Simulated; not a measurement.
# Cd2Ge2Li4Se8, PBE: a self-consistent calculation at fixed positions

Program: an electronic-structure code (development build), plane waves with its own PAW datasets. The cell is a known structure type with other elements put in, then strained and with its atoms displaced. It was generated, and needn't be a real material.

## Input

Lengths are in Å, energies in eV and positions fractional. Keys for the starting density, mixing and convergence are left out.

```yaml
crystal:
  lattice:
    - [7.858002, -0.06943, -0.044221]
    - [-0.061466, 6.864444, 0.047716]
    - [-0.036399, 0.044365, 6.442915]
  atoms:
    - { symbol: Cd, position: [0.028452, 0.849643, 0.353823] }
    - { symbol: Cd, position: [0.507446, 0.123005, 0.900485] }
    - { symbol: Ge, position: [0.511729, 0.843274, 0.35699] }
    - { symbol: Ge, position: [0.973765, 0.174262, 0.878938] }
    - { symbol: Li, position: [0.737436, 0.626908, 0.878701] }
    - { symbol: Li, position: [0.700158, 0.312978, 0.34436] }
    - { symbol: Li, position: [0.219279, 0.666693, 0.880028] }
    - { symbol: Li, position: [0.249644, 0.284966, 0.369952] }
    - { symbol: Se, position: [0.990134, 0.845718, 0.798486] }
    - { symbol: Se, position: [0.486383, 0.12565, 0.286981] }
    - { symbol: Se, position: [0.725738, 0.664414, 0.256879] }
    - { symbol: Se, position: [0.752384, 0.338259, 0.739614] }
    - { symbol: Se, position: [0.277435, 0.662891, 0.243891] }
    - { symbol: Se, position: [0.231708, 0.289405, 0.70528] }
    - { symbol: Se, position: [0.473441, 0.804722, 0.727955] }
    - { symbol: Se, position: [0.003234, 0.149893, 0.246412] }
kpoints:
  mp_grid: { grid: [3, 3, 3], shift: [0.5, 0.5, 0.0] }
magnetization:
  spin_polarized: false
scf:
  occupations: { method: fermi_dirac, width: 0.0597 }
  lower_state_search: "off"
hamiltonian:
  pseudopotentials: { kind: paw }
  xc: pbe
basis:
  ecutwfc: 420
```

## Result

- Free energy: -69677.3047 eV per cell, -4354.8315 eV per atom (its zero depends on the PAW datasets)
- Energy extrapolated to zero smearing: -69677.3047 eV per cell
- Valence electrons: 208
- k-points at the start of the run: 14
- Spin: not polarised

Electrons near each atom are the smooth valence density's integral over a sphere (radii in Å: Cd 1.40, Ge 1.40, Li 1.40, Se 1.40). The spheres may overlap, only waves up to 11 Å⁻¹ are summed, and the values aren't ionic charges.

| Atom | Electrons |
|---|---|
| Cd 1 | 19.05 |
| Cd 2 | 18.86 |
| Ge 3 | 13.78 |
| Ge 4 | 13.18 |
| Li 5 | 3.15 |
| Li 6 | 3.12 |
| Li 7 | 3.08 |
| Li 8 | 3.44 |
| Se 9 | 15.14 |
| Se 10 | 15.66 |
| Se 11 | 15.23 |
| Se 12 | 15.20 |
| Se 13 | 15.22 |
| Se 14 | 15.10 |
| Se 15 | 15.17 |
| Se 16 | 15.42 |

Long-wave Fourier components of the smooth valence density, as its integral over the cell times exp(-iG·r), in electrons:

| h k l | d, Å | Re | Im |
|---|---|---|---|
| 1 0 0 | 7.857 | -3.58 | -2.53 |
| 0 1 0 | 6.863 | 37.7 | 2.74 |
| 0 0 1 | 6.442 | -0.26 | -6.23 |
| 1 -1 0 | 5.215 | -2.62 | -3.48 |
| 1 1 0 | 5.124 | 2.91 | -8.10 |
| 1 0 -1 | 5.009 | 5.39 | 6.11 |
| 1 0 1 | 4.955 | -2.43 | 6.58 |
| 0 1 1 | 4.729 | 33.5 | -22.5 |
| 0 1 -1 | 4.665 | -26.3 | -13.1 |
| 1 -1 -1 | 4.089 | -6.66 | 5.59 |
| 1 -1 1 | 4.018 | -6.96 | -7.00 |
| 1 1 1 | 4.016 | 5.13 | 1.85 |
| 1 1 -1 | 4.004 | -0.64 | 7.69 |
| 2 0 0 | 3.928 | 43.5 | -2.10 |

This state isn't known to be the ground state.
